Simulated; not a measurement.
# K4Cl4, a composed functional: a self-consistent calculation at fixed positions

Program: an electronic-structure code (development build), plane waves with its own PAW datasets. The cell is strained, with displaced atoms. It was generated, and needn't be a real material.

## Input

Lengths are in Å, energies in eV and positions fractional. Keys for the starting density, mixing and convergence are left out.

```yaml
crystal:
  lattice:
    - [3.591413, 3.608812, -3.591973]
    - [-3.592804, 3.621479, 3.603249]
    - [3.625194, 0.004942, 3.630696]
  atoms:
    - { symbol: K, position: [0.004239, 0.009213, 0.963593] }
    - { symbol: K, position: [0.53063, 0.475974, 0.002489] }
    - { symbol: K, position: [0.78587, 0.265696, 0.473616] }
    - { symbol: K, position: [0.242845, 0.715525, 0.478075] }
    - { symbol: Cl, position: [0.233786, 0.221123, 0.520017] }
    - { symbol: Cl, position: [0.791677, 0.777151, 0.494234] }
    - { symbol: Cl, position: [0.524377, 0.981316, 0.988384] }
    - { symbol: Cl, position: [0.984212, 0.501202, 0.007877] }
kpoints:
  mp_grid: { grid: [3, 3, 4], shift: [0.5, 0.0, 0.5] }
magnetization:
  spin_polarized: false
scf:
  occupations: { method: fermi_dirac }
  lower_state_search: "off"
hamiltonian:
  pseudopotentials: { kind: paw }
  xc: { exchange: pbe, correlation: lyp }
basis:
  ecutwfc: 420
```

## Result

- Free energy: -10493.7376 eV per cell, -1311.7172 eV per atom (its zero depends on the PAW datasets)
- Energy extrapolated to zero smearing: -10493.7376 eV per cell
- Valence electrons: 64
- k-points at the start of the run: 18
- Spin: not polarised

Electrons near each atom are the smooth valence density's integral over a sphere (radii in Å: K 1.40, Cl 1.28). The spheres may overlap, only waves up to 11 Å⁻¹ are summed, and the values aren't ionic charges.

| Atom | Electrons |
|---|---|
| K 1 | 7.91 |
| K 2 | 7.87 |
| K 3 | 7.89 |
| K 4 | 7.87 |
| Cl 5 | 6.28 |
| Cl 6 | 6.28 |
| Cl 7 | 6.26 |
| Cl 8 | 6.30 |

Long-wave Fourier components of the smooth valence density, as its integral over the cell times exp(-iG·r), in electrons:

| h k l | d, Å | Re | Im |
|---|---|---|---|
| 0 1 0 | 5.899 | -0.14 | -0.89 |
| 1 0 0 | 5.886 | 4.34 | 2.40 |
| 1 -1 0 | 5.084 | -0.05 | -0.11 |
| 0 1 1 | 3.876 | 0.75 | 1.78 |
| 1 0 1 | 3.869 | -2.38 | 3.13 |
| 0 1 -1 | 3.867 | -0.47 | -3.06 |
| 1 0 -1 | 3.866 | -4.26 | 1.83 |
| 1 1 0 | 3.615 | 5.49 | -0.71 |
| 1 -1 -1 | 3.614 | 4.83 | -5.34 |
| 1 -1 1 | 3.608 | 5.05 | 1.27 |
| 1 -2 0 | 3.072 | 3.90 | 4.22 |
| 2 -1 0 | 3.066 | 0.73 | 0.42 |
| 1 1 1 | 2.958 | 0.10 | -1.81 |
| 1 1 -1 | 2.953 | -0.20 | -0.25 |

This state isn't known to be the ground state.
